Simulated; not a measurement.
# AgGa2Tl, a composed functional: a self-consistent calculation at fixed positions

Program: an electronic-structure code (development build), plane waves with its own PAW datasets. The cell is a known structure type with other elements put in, at an estimated volume. It was generated, and needn't be a real material.

## Input

Lengths are in Å, energies in eV and positions fractional. Keys for the starting density, mixing and convergence are left out.

```yaml
crystal:
  lattice:
    - [1.099053, -3.795341, 0.0]
    - [1.099053, -1.738539, -3.373736]
    - [7.102685, 0.0, 0.0]
  atoms:
    - { symbol: Ag, position: [0.5, 0.5, 0.5] }
    - { symbol: Ga, position: [0.75, 0.75, 0.75] }
    - { symbol: Ga, position: [0.25, 0.25, 0.25] }
    - { symbol: Tl, position: [0.0, 0.0, 0.0] }
kpoints:
  mp_grid: { grid: [3, 3, 2], shift: [0, 0, 0] }
magnetization:
  spin_polarized: false
scf:
  occupations: { method: fermi_dirac, width: 0.0103 }
hamiltonian:
  pseudopotentials: { kind: paw }
  xc:
    exchange: pbe
    correlation: pbe
    exx: { coeff: 0.357, omega: 0.127 }
basis:
  ecutwfc: 420
```

## Result

The hybrid ran on the mesh above. Its free energy and density were then corrected to a 5×5×3 mesh, by adding the change that a PBE run showed between the two meshes.

- Free energy: -26610.6149 eV per cell, -6652.6537 eV per atom (its zero depends on the PAW datasets)
- Valence electrons: 58
- k-points at the start of the run: 8
- Spin: not polarised

Electrons near each atom are the smooth valence density's integral over a sphere (radii in Å: Ag 1.40, Ga 1.40, Tl 1.40). The spheres may overlap, only waves up to 11 Å⁻¹ are summed, and the values aren't ionic charges.

| Atom | Electrons |
|---|---|
| Ag 1 | 18.00 |
| Ga 2 | 11.74 |
| Ga 3 | 11.74 |
| Tl 4 | 11.35 |

Long-wave Fourier components of the smooth valence density, as its integral over the cell times exp(-iG·r), in electrons:

| h k l | d, Å | Re | Im |
|---|---|---|---|
| 0 0 1 | 6.726 | -6.15 | 0.00 |
| 1 1 1 | 3.374 | -5.90 | 0.00 |
| 0 1 0 | 3.374 | -5.92 | 0.00 |
| 1 0 0 | 3.374 | -5.92 | 0.00 |
| 0 0 2 | 3.363 | 2.22 | 0.00 |
| 0 1 1 | 3.241 | 1.99 | 0.00 |
| 1 0 1 | 3.241 | 1.99 | 0.00 |
| 1 1 0 | 3.241 | 1.99 | 0.00 |
| 1 1 2 | 2.832 | 36.0 | 0.00 |
| 0 1 -1 | 2.832 | 36.0 | 0.00 |
| 1 0 -1 | 2.832 | 36.0 | 0.00 |
| 0 1 2 | 2.610 | -5.49 | 0.00 |
| 1 0 2 | 2.610 | -5.49 | 0.00 |
| 1 1 -1 | 2.610 | -5.50 | 0.00 |

This state isn't known to be the ground state.
